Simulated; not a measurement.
# O4Mn2, r2SCANh: a self-consistent calculation at fixed positions

Program: an electronic-structure code (development build), plane waves with its own PAW datasets. The cell is a known structure type with other elements put in, then strained and with its atoms displaced. It was generated, and needn't be a real material.

## Input

Lengths are in Å, energies in eV and positions fractional. Keys for the starting density, mixing and convergence are left out.

```yaml
crystal:
  lattice:
    - [4.594044, -0.039679, -0.042242]
    - [-0.039679, 4.587332, 0.00381]
    - [-0.028774, 0.002595, 3.207822]
  atoms:
    - { symbol: O, position: [0.299271, 0.317782, 0.966302] }
    - { symbol: O, position: [0.20793, 0.793766, 0.48704] }
    - { symbol: O, position: [0.684979, 0.695042, 0.019038] }
    - { symbol: O, position: [0.786192, 0.19142, 0.541581] }
    - { symbol: Mn, position: [0.042033, 0.011056, 0.989772], spin: 4.5 }
    - { symbol: Mn, position: [0.531216, 0.505954, 0.40036], spin: 4.5 }
kpoints:
  mp_grid: { grid: [2, 2, 3], shift: [0, 0, 0] }
magnetization:
  spin_polarized: true
scf:
  occupations: { method: fermi_dirac }
hamiltonian:
  pseudopotentials: { kind: paw }
  xc: r2scanh
basis:
  ecutwfc: 500
```

## Result

The hybrid ran on the mesh above. Its free energy and density were then corrected to a 4×4×6 mesh, by adding the change that an r2SCAN run showed between the two meshes.

- Free energy: -10078.6777 eV per cell, -1679.7796 eV per atom (its zero depends on the PAW datasets)
- Valence electrons: 54
- k-points at the start of the run: 8
- Spin: collinear
- Total spin moment of the cell: about 6.0 μB

Electrons near each atom are the smooth valence density's integral over a sphere (radii in Å: O 0.95, Mn 1.40). The spheres may overlap, only waves up to 11 Å⁻¹ are summed, and the values aren't ionic charges. The spin moments are the program's own, from other spheres that don't overlap.

| Atom | Electrons | Spin moment, μB |
|---|---|---|
| O 1 | 5.68 | -0.13 |
| O 2 | 5.60 | -0.24 |
| O 3 | 5.74 | -0.05 |
| O 4 | 5.59 | -0.28 |
| Mn 5 | 14.60 | 3.04 |
| Mn 6 | 15.37 | 2.48 |

Long-wave Fourier components of the smooth valence density, as its integral over the cell times exp(-iG·r), in electrons:

| h k l | d, Å | Re | Im |
|---|---|---|---|
| 1 0 0 | 4.593 | -1.34 | -0.97 |
| 0 1 0 | 4.587 | -0.66 | -0.09 |
| 1 -1 0 | 3.274 | 22.2 | -2.67 |
| 1 1 0 | 3.218 | 22.4 | -5.35 |
| 0 0 1 | 3.207 | 2.03 | -4.28 |
| 1 0 -1 | 2.652 | 10.5 | -9.99 |
| 0 1 1 | 2.630 | 14.1 | 5.15 |
| 0 1 -1 | 2.627 | 8.47 | -7.17 |
| 1 0 1 | 2.608 | 12.7 | 2.12 |
| 1 -1 -1 | 2.307 | 16.0 | 4.60 |
| 2 0 0 | 2.296 | 3.58 | -8.30 |
| 0 2 0 | 2.293 | 6.13 | -1.92 |
| 1 1 -1 | 2.285 | -8.86 | 2.15 |
| 1 -1 1 | 2.275 | 12.9 | -4.59 |

This state isn't known to be the ground state.
